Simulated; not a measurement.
# Y3Ag3Mg3, LDA: a self-consistent calculation at fixed positions

Program: an electronic-structure code (development build), plane waves with its own PAW datasets. The cell matches entry 1509459 of the Crystallography Open Database, at 0.999 times its volume per atom.

## Input

Lengths are in Å, energies in eV and positions fractional. Keys for the starting density, mixing and convergence are left out.

```yaml
crystal:
  lattice:
    - [7.65728112, 0.0, 0.0]
    - [-3.82864056, 6.63139936, 0.0]
    - [0.0, 0.0, 4.13599129]
  atoms:
    - { symbol: "Y", position: [0.595, 0.0, 0.5] }
    - { symbol: "Y", position: [0.405, 0.405, 0.5] }
    - { symbol: "Y", position: [0.0, 0.595, 0.5] }
    - { symbol: Ag, position: [0.3333, 0.6667, 0.0] }
    - { symbol: Ag, position: [0.6667, 0.3333, 0.0] }
    - { symbol: Ag, position: [0.0, 0.0, 0.5] }
    - { symbol: Mg, position: [0.25, 0.0, 0.0] }
    - { symbol: Mg, position: [0.75, 0.75, 0.0] }
    - { symbol: Mg, position: [0.0, 0.25, 0.0] }
kpoints:
  mp_grid: { grid: [3, 3, 4], shift: [0.0, 0.0, 0.5] }
magnetization:
  spin_polarized: false
scf:
  occupations: { method: fermi_dirac }
  lower_state_search: "off"
hamiltonian:
  pseudopotentials: { kind: paw }
  xc: lda
basis:
  ecutwfc: 420
```

## Result

- Free energy: -39318.7095 eV per cell, -4368.7455 eV per atom (its zero depends on the PAW datasets)
- Energy extrapolated to zero smearing: -39318.5747 eV per cell
- Valence electrons: 120
- k-points at the start of the run: 8
- Spin: not polarised

Electrons near each atom are the smooth valence density's integral over a sphere (radii in Å: Y 1.40, Ag 1.40, Mg 1.40). The spheres may overlap, only waves up to 11 Å⁻¹ are summed, and the values aren't ionic charges.

| Atom | Electrons |
|---|---|
| Y 1 | 8.78 |
| Y 2 | 8.79 |
| Y 3 | 8.78 |
| Ag 4 | 18.17 |
| Ag 5 | 18.17 |
| Ag 6 | 18.21 |
| Mg 7 | 9.00 |
| Mg 8 | 9.00 |
| Mg 9 | 9.00 |

Long-wave Fourier components of the smooth valence density, as its integral over the cell times exp(-iG·r), in electrons:

| h k l | d, Å | Re | Im |
|---|---|---|---|
| 1 -1 0 | 6.631 | 3.11 | 0.00 |
| 0 1 0 | 6.631 | 3.12 | 0.00 |
| 1 0 0 | 6.631 | 3.12 | 0.00 |
| 0 0 1 | 4.136 | 18.2 | 0.00 |
| 1 -2 0 | 3.829 | 27.5 | -2.12 |
| 2 -1 0 | 3.829 | 27.5 | 2.12 |
| 1 1 0 | 3.829 | 27.5 | -2.12 |
| 1 -1 1 | 3.509 | -16.4 | 0.00 |
| 1 -1 -1 | 3.509 | -16.4 | 0.00 |
| 0 1 1 | 3.509 | -16.4 | 0.00 |
| 0 1 -1 | 3.509 | -16.4 | 0.00 |
| 1 0 1 | 3.509 | -16.4 | 0.00 |
| 1 0 -1 | 3.509 | -16.4 | 0.00 |
| 2 -2 0 | 3.316 | 2.62 | 0.00 |

This state isn't known to be the ground state.
